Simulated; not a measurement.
# Se4Sb2Tl2, r2SCAN: a self-consistent calculation at fixed positions

Program: an electronic-structure code (development build), plane waves with its own PAW datasets. The cell is disordered. It was generated, and needn't be a real material.

## Input

Lengths are in Å, energies in eV and positions fractional. Keys for the starting density, mixing and convergence are left out.

```yaml
crystal:
  lattice:
    - [6.436522, 0.851215, -0.042424]
    - [-0.944088, 6.007051, -0.211505]
    - [0.500305, -0.692649, 5.921078]
  atoms:
    - { symbol: Se, position: [0.223267, 0.086257, 0.008304] }
    - { symbol: Se, position: [0.964849, 0.892781, 0.529344] }
    - { symbol: Se, position: [0.920211, 0.411415, 0.355982] }
    - { symbol: Se, position: [0.441763, 0.521885, 0.068841] }
    - { symbol: Sb, position: [0.004998, 0.625409, 0.923257] }
    - { symbol: Sb, position: [0.314528, 0.248159, 0.539524] }
    - { symbol: Tl, position: [0.657447, 0.989957, 0.172305] }
    - { symbol: Tl, position: [0.47371, 0.766402, 0.6289] }
kpoints:
  mp_grid: { grid: [3, 3, 3], shift: [0.0, 0.5, 0.0] }
magnetization:
  spin_polarized: false
scf:
  occupations: { method: fermi_dirac }
  lower_state_search: "off"
hamiltonian:
  pseudopotentials: { kind: paw }
  xc: r2scan
basis:
  ecutwfc: 500
```

## Result

- Free energy: -57826.6229 eV per cell, -7228.3279 eV per atom (its zero depends on the PAW datasets)
- Energy extrapolated to zero smearing: -57826.5527 eV per cell
- Valence electrons: 120
- k-points at the start of the run: 14
- Spin: not polarised

Electrons near each atom are the smooth valence density's integral over a sphere (radii in Å: Se 1.40, Sb 1.40, Tl 1.40). The spheres may overlap, only waves up to 11 Å⁻¹ are summed, and the values aren't ionic charges.

| Atom | Electrons |
|---|---|
| Se 1 | 14.79 |
| Se 2 | 14.78 |
| Se 3 | 14.73 |
| Se 4 | 14.80 |
| Sb 5 | 12.75 |
| Sb 6 | 12.78 |
| Tl 7 | 11.23 |
| Tl 8 | 11.21 |

Long-wave Fourier components of the smooth valence density, as the integral over the cell of the density times exp(-iG·r), in electrons:

| h k l | d, Å | Re | Im |
|---|---|---|---|
| 1 0 0 | 6.480 | 6.66 | -14.3 |
| 0 1 0 | 6.004 | 0.17 | 3.68 |
| 0 0 1 | 5.894 | 0.97 | -8.12 |
| 0 1 -1 | 4.590 | 6.62 | -1.33 |
| 1 0 1 | 4.492 | 2.13 | -9.21 |
| 1 -1 0 | 4.436 | 13.8 | -3.69 |
| 1 1 0 | 4.373 | -13.1 | 0.20 |
| 1 0 -1 | 4.239 | -22.7 | -9.78 |
| 0 1 1 | 3.904 | -19.7 | 7.01 |
| 1 -1 1 | 3.849 | 6.80 | 4.28 |
| 1 1 -1 | 3.650 | 4.86 | -0.63 |
| 1 1 1 | 3.388 | 0.53 | 0.25 |
| 1 -1 -1 | 3.302 | -8.95 | -10.3 |
| 2 0 0 | 3.240 | 21.1 | 20.1 |

This state isn't known to be the ground state.
